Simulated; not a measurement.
# SrO6RhTe, a composed functional: a self-consistent calculation at fixed positions

Program: an electronic-structure code (development build), plane waves with its own PAW datasets. The cell is a known structure type with other elements put in, at an estimated volume. It was generated, and needn't be a real material.

## Input

Lengths are in Å, energies in eV and positions fractional. Keys for the starting density, mixing and convergence are left out.

```yaml
crystal:
  lattice:
    - [2.49528, 4.321951, 0.0]
    - [-2.49528, 4.321951, 0.0]
    - [0.0, 0.0, 5.323824]
  atoms:
    - { symbol: Sr, position: [0.0, 0.0, 0.0] }
    - { symbol: O, position: [0.38, 0.625, 0.3111] }
    - { symbol: O, position: [0.995, 0.38, 0.3111] }
    - { symbol: O, position: [0.625, 0.995, 0.3111] }
    - { symbol: O, position: [0.995, 0.625, 0.6889] }
    - { symbol: O, position: [0.625, 0.38, 0.6889] }
    - { symbol: O, position: [0.38, 0.995, 0.6889] }
    - { symbol: Rh, position: [0.6667, 0.6666, 0.5] }
    - { symbol: Te, position: [0.3333, 0.3334, 0.5] }
kpoints:
  mp_grid: { grid: [4, 4, 4], shift: [0.0, 0.0, 0.0] }
magnetization:
  spin_polarized: false
scf:
  occupations: { method: tetrahedron }
  lower_state_search: "off"
hamiltonian:
  pseudopotentials: { kind: paw }
  xc: { exchange: { b88: 0.65, rpw86: 0.35 }, correlation: lda }
basis:
  ecutwfc: 420
```

## Result

- Free energy: -20622.6495 eV per cell, -2291.4055 eV per atom (its zero depends on the PAW datasets)
- Valence electrons: 79
- k-points at the start of the run: 24
- Spin: not polarised

Electrons near each atom are the smooth valence density's integral over a sphere (radii in Å: Sr 1.40, O 0.95, Rh 1.40, Te 1.40). The spheres may overlap, only waves up to 11 Å⁻¹ are summed, and the values aren't ionic charges.

| Atom | Electrons |
|---|---|
| Sr 1 | 8.07 |
| O 2 | 5.92 |
| O 3 | 5.92 |
| O 4 | 5.92 |
| O 5 | 5.92 |
| O 6 | 5.92 |
| O 7 | 5.92 |
| Rh 8 | 18.32 |
| Te 9 | 15.91 |

Long-wave Fourier components of the smooth valence density, as its integral over the cell times exp(-iG·r), in electrons:

| h k l | d, Å | Re | Im |
|---|---|---|---|
| 0 0 1 | 5.324 | -32.1 | 0.00 |
| 0 1 0 | 4.322 | -10.4 | 1.88 |
| 1 1 0 | 4.322 | -10.4 | -1.88 |
| 1 0 0 | 4.322 | -10.4 | 1.88 |
| 0 1 1 | 3.356 | 17.5 | -1.42 |
| 0 1 -1 | 3.356 | 17.5 | -1.42 |
| 1 1 1 | 3.356 | 17.5 | 1.42 |
| 1 1 -1 | 3.356 | 17.5 | 1.42 |
| 1 0 1 | 3.356 | 17.5 | -1.42 |
| 1 0 -1 | 3.356 | 17.5 | -1.42 |
| 0 0 2 | 2.662 | 3.69 | 0.00 |
| 1 2 0 | 2.495 | 9.22 | 0.00 |
| 1 -1 0 | 2.495 | 9.22 | 0.00 |
| 2 1 0 | 2.495 | 9.22 | 0.00 |

This state isn't known to be the ground state.
